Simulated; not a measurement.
# CaSb3, a composed functional: a self-consistent calculation at fixed positions

Program: an electronic-structure code (development build), plane waves with its own PAW datasets. The cell is a known structure type with other elements put in, then strained and with its atoms displaced. It was generated, and needn't be a real material.

## Input

Lengths are in Å, energies in eV and positions fractional. Keys for the starting density, mixing and convergence are left out.

```yaml
crystal:
  lattice:
    - [4.872722, -0.019633, -0.011017]
    - [-0.019633, 4.859816, -0.006105]
    - [-0.011017, -0.006105, 4.862852]
  atoms:
    - { symbol: Ca, position: [0.008265, 0.033496, 0.935405] }
    - { symbol: Sb, position: [0.05092, 0.449784, 0.512837] }
    - { symbol: Sb, position: [0.488756, 0.032809, 0.492032] }
    - { symbol: Sb, position: [0.512419, 0.495985, 0.919473] }
kpoints:
  mp_grid: { grid: [4, 4, 4], shift: [0.5, 0.0, 0.5] }
magnetization:
  spin_polarized: false
scf:
  occupations: { method: gaussian, width: 0.2597 }
  lower_state_search: "off"
hamiltonian:
  pseudopotentials: { kind: paw }
  xc: { exchange: r2scan, correlation: pbesol }
basis:
  ecutwfc: 500
```

## Result

- Free energy: -21350.9590 eV per cell, -5337.7397 eV per atom (its zero depends on the PAW datasets)
- Energy extrapolated to zero smearing: -21350.9087 eV per cell
- Valence electrons: 55
- k-points at the start of the run: 32
- Spin: not polarised

Electrons near each atom are the smooth valence density's integral over a sphere (radii in Å: Ca 1.40, Sb 1.40). The spheres may overlap, only waves up to 11 Å⁻¹ are summed, and the values aren't ionic charges.

| Atom | Electrons |
|---|---|
| Ca 1 | 8.43 |
| Sb 2 | 13.10 |
| Sb 3 | 13.05 |
| Sb 4 | 13.04 |

Long-wave Fourier components of the smooth valence density, as its integral over the cell times exp(-iG·r), in electrons:

| h k l | d, Å | Re | Im |
|---|---|---|---|
| 1 0 0 | 4.873 | -4.89 | -4.06 |
| 0 0 1 | 4.863 | -6.43 | 9.15 |
| 0 1 0 | 4.860 | -4.19 | -8.06 |
| 1 -1 0 | 3.455 | -1.62 | 3.18 |
| 1 0 -1 | 3.450 | -2.52 | 5.21 |
| 0 1 -1 | 3.442 | -4.28 | 7.18 |
| 1 0 1 | 3.434 | -2.57 | 3.13 |
| 0 1 1 | 3.433 | -2.63 | 0.04 |
| 1 1 0 | 3.427 | -3.90 | -0.79 |
| 1 -1 -1 | 2.818 | 27.3 | -8.63 |
| 1 -1 1 | 2.814 | 26.4 | 3.30 |
| 1 1 -1 | 2.808 | 27.6 | -8.56 |
| 1 1 1 | 2.795 | 29.3 | 2.99 |
| 2 0 0 | 2.436 | 24.8 | -4.99 |

This state isn't known to be the ground state.
